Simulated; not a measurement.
# Br6C3H2, a composed functional: a self-consistent calculation at fixed positions

Program: an electronic-structure code (development build), plane waves with its own PAW datasets. The cell is a crystal's, with a point defect. It was generated, and needn't be a real material.

## Input

Lengths are in Å, energies in eV and positions fractional. Keys for the starting density, mixing and convergence are left out.

```yaml
crystal:
  lattice:
    - [3.12418, 5.468416, 0.077792]
    - [-3.254567, 5.543694, 0.113475]
    - [-0.041113, 0.127231, 7.183611]
  atoms:
    - { symbol: Br, position: [0.670143, 0.954545, 0.993581] }
    - { symbol: Br, position: [0.045565, 0.648726, 0.496601] }
    - { symbol: Br, position: [0.363696, 0.693994, 0.989362] }
    - { symbol: Br, position: [0.30964, 0.065049, 0.496629] }
    - { symbol: Br, position: [0.93783, 0.366366, 0.001511] }
    - { symbol: Br, position: [0.629031, 0.300991, 0.495437] }
    - { symbol: C, position: [0.682753, 0.659978, 0.08559] }
    - { symbol: C, position: [0.340284, 0.341121, 0.585954] }
    - { symbol: H, position: [0.686956, 0.650052, 0.231556] }
    - { symbol: H, position: [0.337682, 0.33718, 0.737709] }
    - { symbol: C, position: [0.039279, 0.004498, 0.205615] }
kpoints:
  mp_grid: { grid: [4, 3, 3], shift: [0.0, 0.5, 0.0] }
magnetization:
  spin_polarized: false
scf:
  occupations: { method: methfessel_paxton, width: 0.1986 }
  lower_state_search: "off"
hamiltonian:
  pseudopotentials: { kind: paw }
  xc: { exchange: pbe, correlation: pbe }
total_charge: 2
basis:
  ecutwfc: 420
```

## Result

- Free energy: -17480.4387 eV per cell, -1589.1308 eV per atom (its zero depends on the PAW datasets)
- Energy extrapolated to zero smearing: -17480.4412 eV per cell
- Valence electrons: 54
- k-points at the start of the run: 19
- Spin: not polarised

Electrons near each atom are the smooth valence density's integral over a sphere (radii in Å: Br 1.40, C 1.06, H 0.66). The spheres may overlap, only waves up to 11 Å⁻¹ are summed, and the values aren't ionic charges.

| Atom | Electrons |
|---|---|
| Br 1 | 5.98 |
| Br 2 | 5.95 |
| Br 3 | 5.88 |
| Br 4 | 5.95 |
| Br 5 | 6.06 |
| Br 6 | 6.21 |
| C 7 | 4.02 |
| C 8 | 4.02 |
| H 9 | 0.91 |
| H 10 | 0.86 |
| C 11 | 2.77 |

Long-wave Fourier components of the smooth valence density, as its integral over the cell times exp(-iG·r), in electrons:

| h k l | d, Å | Re | Im |
|---|---|---|---|
| 0 0 1 | 7.180 | 0.69 | -3.15 |
| 0 1 0 | 5.574 | -1.47 | -0.44 |
| 1 1 0 | 5.502 | -2.27 | -0.13 |
| 1 0 0 | 5.463 | -2.38 | -0.41 |
| 0 1 1 | 4.462 | 3.77 | 6.52 |
| 1 1 1 | 4.443 | -4.07 | -12.5 |
| 1 0 1 | 4.365 | 3.81 | 5.69 |
| 0 1 -1 | 4.347 | -2.64 | 11.3 |
| 1 0 -1 | 4.330 | -2.76 | 11.8 |
| 1 1 -1 | 4.296 | 4.96 | -8.04 |
| 0 0 2 | 3.590 | 20.5 | -5.21 |
| 1 2 0 | 3.212 | -0.45 | -0.59 |
| 1 -1 0 | 3.189 | -0.70 | -1.60 |
| 2 1 0 | 3.148 | 0.12 | -2.22 |

This state isn't known to be the ground state.
